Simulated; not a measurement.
# SiNi2O4, r2SCAN +U: a self-consistent calculation at fixed positions

Program: an electronic-structure code (development build), plane waves with its own PAW datasets. The cell is a known structure type with other elements put in, at an estimated volume. It was generated, and needn't be a real material.

## Input

Lengths are in Å, energies in eV and positions fractional. Keys for the starting density, mixing and convergence are left out.

```yaml
crystal:
  lattice:
    - [0.0, 3.31731027, 0.0]
    - [3.31731027, 0.0, 0.0]
    - [1.65865513, 1.65865513, -4.93816148]
  atoms:
    - { symbol: Si, position: [0.0, 0.0, 0.0] }
    - { symbol: Ni, position: [0.374, 0.374, 0.252] }
    - { symbol: Ni, position: [0.626, 0.626, 0.748] }
    - { symbol: O, position: [0.5, 0.0, 0.0] }
    - { symbol: O, position: [0.0, 0.5, 0.0] }
    - { symbol: O, position: [0.1647, 0.1647, 0.6706] }
    - { symbol: O, position: [0.8353, 0.8353, 0.3294] }
kpoints:
  mp_grid: { grid: [6, 6, 4], shift: [0.5, 0.5, 0.5] }
magnetization:
  spin_polarized: true
scf:
  occupations: { method: cold, width: 0.1513 }
hamiltonian:
  pseudopotentials: { kind: paw }
  xc: r2scan
  hubbard:
    projectors: all-electron-ortho-atomic
    sites: [{ species: Ni, l: d, u_eff: 1.08 }]
basis:
  ecutwfc: 500
```

## Result

- Free energy: -14599.3538 eV per cell, -2085.6220 eV per atom (its zero depends on the PAW datasets)
- Energy extrapolated to zero smearing: -14599.3538 eV per cell
- Valence electrons: 64
- k-points at the start of the run: 72 (the crystal's symmetry wasn't imposed)
- Spin: collinear
- Total spin moment of the cell: about 0.0 μB

Electrons near each atom are the smooth valence density's integral over a sphere (radii in Å: Si 1.40, Ni 1.38, O 0.95). The spheres may overlap, only waves up to 11 Å⁻¹ are summed, and the values aren't ionic charges. The spin moments are the program's own, from other spheres that don't overlap.

| Atom | Electrons | Spin moment, μB |
|---|---|---|
| Si 1 | 9.65 | 0.00 |
| Ni 2 | 17.63 | -1.63 |
| Ni 3 | 17.63 | 1.63 |
| O 4 | 6.21 | 0.00 |
| O 5 | 6.21 | 0.00 |
| O 6 | 5.92 | 0.04 |
| O 7 | 5.92 | -0.04 |

Long-wave Fourier components of the smooth valence density, as the integral over the cell of the density times exp(-iG·r), in electrons:

| h k l | d, Å | Re | Im |
|---|---|---|---|
| 0 0 1 | 4.938 | 7.46 | 0.00 |
| 0 1 0 | 3.145 | -13.4 | 0.01 |
| 1 0 0 | 3.145 | -13.4 | -0.01 |
| 0 1 1 | 3.145 | -13.4 | 0.01 |
| 1 0 1 | 3.145 | -13.4 | -0.01 |
| 0 0 2 | 2.469 | -20.3 | 0.00 |
| 1 1 1 | 2.346 | 23.9 | 0.00 |
| 1 -1 0 | 2.346 | 23.9 | 0.05 |
| 0 1 -1 | 2.337 | 9.75 | -0.01 |
| 1 0 -1 | 2.337 | 9.75 | 0.01 |
| 0 1 2 | 2.337 | 9.75 | -0.01 |
| 1 0 2 | 2.337 | 9.75 | 0.01 |
| 1 1 0 | 2.119 | -9.94 | 0.00 |
| 1 -1 1 | 2.119 | -9.94 | -0.03 |

This state isn't known to be the ground state.
